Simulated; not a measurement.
# Cu5Gd, HSE06: a self-consistent calculation at fixed positions

Program: an electronic-structure code (development build), plane waves with its own PAW datasets. The cell matches entry 1524183 of the Crystallography Open Database, at 0.989 times its volume per atom.

## Input

Lengths are in Å, energies in eV and positions fractional. Keys for the starting density, mixing and convergence are left out.

```yaml
crystal:
  lattice:
    - [5.01674185, 0.0, 0.0]
    - [-2.50837092, 4.34462197, 0.0]
    - [0.0, 0.0, 4.08631355]
  atoms:
    - { symbol: Cu, position: [0.3333, 0.6667, 0.0], spin: 1.0 }
    - { symbol: Cu, position: [0.6666, 0.3333, 0.0], spin: 1.0 }
    - { symbol: Cu, position: [0.5, 0.0, 0.5], spin: 1.0 }
    - { symbol: Cu, position: [0.5, 0.5, 0.5], spin: 1.0 }
    - { symbol: Cu, position: [0.0, 0.5, 0.5], spin: 1.0 }
    - { symbol: Gd, position: [0.0, 0.0, 0.0], spin: 7.0 }
kpoints:
  mp_grid: { grid: [3, 3, 3], shift: [0, 0, 0] }
magnetization:
  spin_polarized: true
scf:
  occupations: { method: fermi_dirac }
hamiltonian:
  pseudopotentials: { kind: paw }
  xc: hse06
basis:
  ecutwfc: 420
```

## Result

The hybrid ran on the mesh above. Its free energy and density were then corrected to a 4×4×5 mesh, by adding the change that a PBE run showed between the two meshes.

- Free energy: -42456.6153 eV per cell, -7076.1025 eV per atom (its zero depends on the PAW datasets)
- Valence electrons: 113
- k-points at the start of the run: 8
- Spin: collinear
- Total spin moment of the cell: about 8.1 μB

Electrons near each atom are the smooth valence density's integral over a sphere (radii in Å: Cu 1.40, Gd 1.40). The spheres may overlap, only waves up to 11 Å⁻¹ are summed, and the values aren't ionic charges. The spin moments are the program's own, from other spheres that don't overlap.

| Atom | Electrons | Spin moment, μB |
|---|---|---|
| Cu 1 | 18.78 | 0.05 |
| Cu 2 | 18.78 | 0.05 |
| Cu 3 | 18.84 | 0.09 |
| Cu 4 | 18.84 | 0.09 |
| Cu 5 | 18.84 | 0.09 |
| Gd 6 | 15.65 | 7.20 |

Long-wave Fourier components of the smooth valence density, as its integral over the cell times exp(-iG·r), in electrons:

| h k l | d, Å | Re | Im |
|---|---|---|---|
| 1 0 0 | 4.345 | -19.9 | -0.01 |
| 1 -1 0 | 4.345 | -19.9 | -0.01 |
| 0 1 0 | 4.345 | -19.9 | 0.00 |
| 0 0 1 | 4.086 | -3.42 | 0.00 |
| 1 0 1 | 2.977 | 10.3 | 0.00 |
| 1 0 -1 | 2.977 | 10.3 | 0.00 |
| 1 -1 1 | 2.977 | 10.3 | 0.00 |
| 1 -1 -1 | 2.977 | 10.3 | 0.00 |
| 0 1 1 | 2.977 | 10.3 | 0.00 |
| 0 1 -1 | 2.977 | 10.3 | 0.00 |
| 2 -1 0 | 2.508 | 22.0 | 0.02 |
| 1 1 0 | 2.508 | 22.0 | 0.01 |
| 1 -2 0 | 2.508 | 22.0 | 0.01 |
| 2 0 0 | 2.172 | 31.6 | -0.01 |

This state isn't known to be the ground state.
